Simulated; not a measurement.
# GdH2, BLYP +U: a self-consistent calculation at fixed positions

Program: an electronic-structure code (development build), plane waves with its own PAW datasets. The cell is strained, with displaced atoms. It was generated, and needn't be a real material.

## Input

Lengths are in Å, energies in eV and positions fractional. Keys for the starting density, mixing and convergence are left out.

```yaml
crystal:
  lattice:
    - [0.044803, 2.665287, 2.628959]
    - [2.743225, -0.012142, 2.685904]
    - [2.725662, 2.70467, 0.005421]
  atoms:
    - { symbol: Gd, position: [0.981673, 0.99709, 0.983766] }
    - { symbol: H, position: [0.258891, 0.220668, 0.21167] }
    - { symbol: H, position: [0.739471, 0.725306, 0.822518] }
kpoints:
  mp_grid: { grid: [6, 6, 6], shift: [0.0, 0.5, 0.5] }
magnetization:
  spin_polarized: false
scf:
  occupations: { method: cold, width: 0.019 }
hamiltonian:
  pseudopotentials: { kind: paw }
  xc: blyp
  hubbard:
    projectors: all-electron-ortho-atomic
    sites: [{ species: Gd, l: f, u_eff: 7.02 }]
basis:
  ecutwfc: 420
```

## Result

- Free energy: -9379.2674 eV per cell, -3126.4225 eV per atom (its zero depends on the PAW datasets)
- Energy extrapolated to zero smearing: -9379.2674 eV per cell
- Valence electrons: 20
- k-points at the start of the run: 108
- Spin: not polarised

Electrons near each atom are the smooth valence density's integral over a sphere (radii in Å: Gd 1.40, H 0.66). The spheres may overlap, only waves up to 11 Å⁻¹ are summed, and the values aren't ionic charges.

| Atom | Electrons |
|---|---|
| Gd 1 | 16.01 |
| H 2 | 0.72 |
| H 3 | 0.72 |

Eigenvalues of the Hubbard occupation matrices (for one spin):

- Gd 1 4f: 0.00 0.00 0.01 0.98 0.99 0.99 0.99

Long-wave Fourier components of the smooth valence density, as the integral over the cell of the density times exp(-iG·r), in electrons:

| h k l | d, Å | Re | Im |
|---|---|---|---|
| 0 1 0 | 3.135 | 11.2 | 0.22 |
| 1 1 1 | 3.115 | 10.3 | 2.53 |
| 0 0 1 | 3.107 | 11.6 | 1.06 |
| 1 0 0 | 3.047 | 10.7 | 1.24 |
| 0 1 1 | 2.711 | 8.22 | 1.08 |
| 1 0 1 | 2.691 | 7.98 | 2.25 |
| 1 1 0 | 2.654 | 7.98 | 0.99 |
| 1 1 2 | 1.920 | 6.77 | 2.07 |
| 1 2 1 | 1.919 | 7.05 | 1.81 |
| 0 1 -1 | 1.908 | 7.12 | -0.28 |
| 1 -1 0 | 1.900 | 7.15 | 0.45 |
| 1 0 -1 | 1.875 | 6.93 | 0.17 |
| 2 1 1 | 1.871 | 6.61 | 2.15 |
| 1 2 2 | 1.643 | 4.78 | 1.68 |

This state isn't known to be the ground state. Spin polarisation was switched off, and a magnetic state may lie much lower.
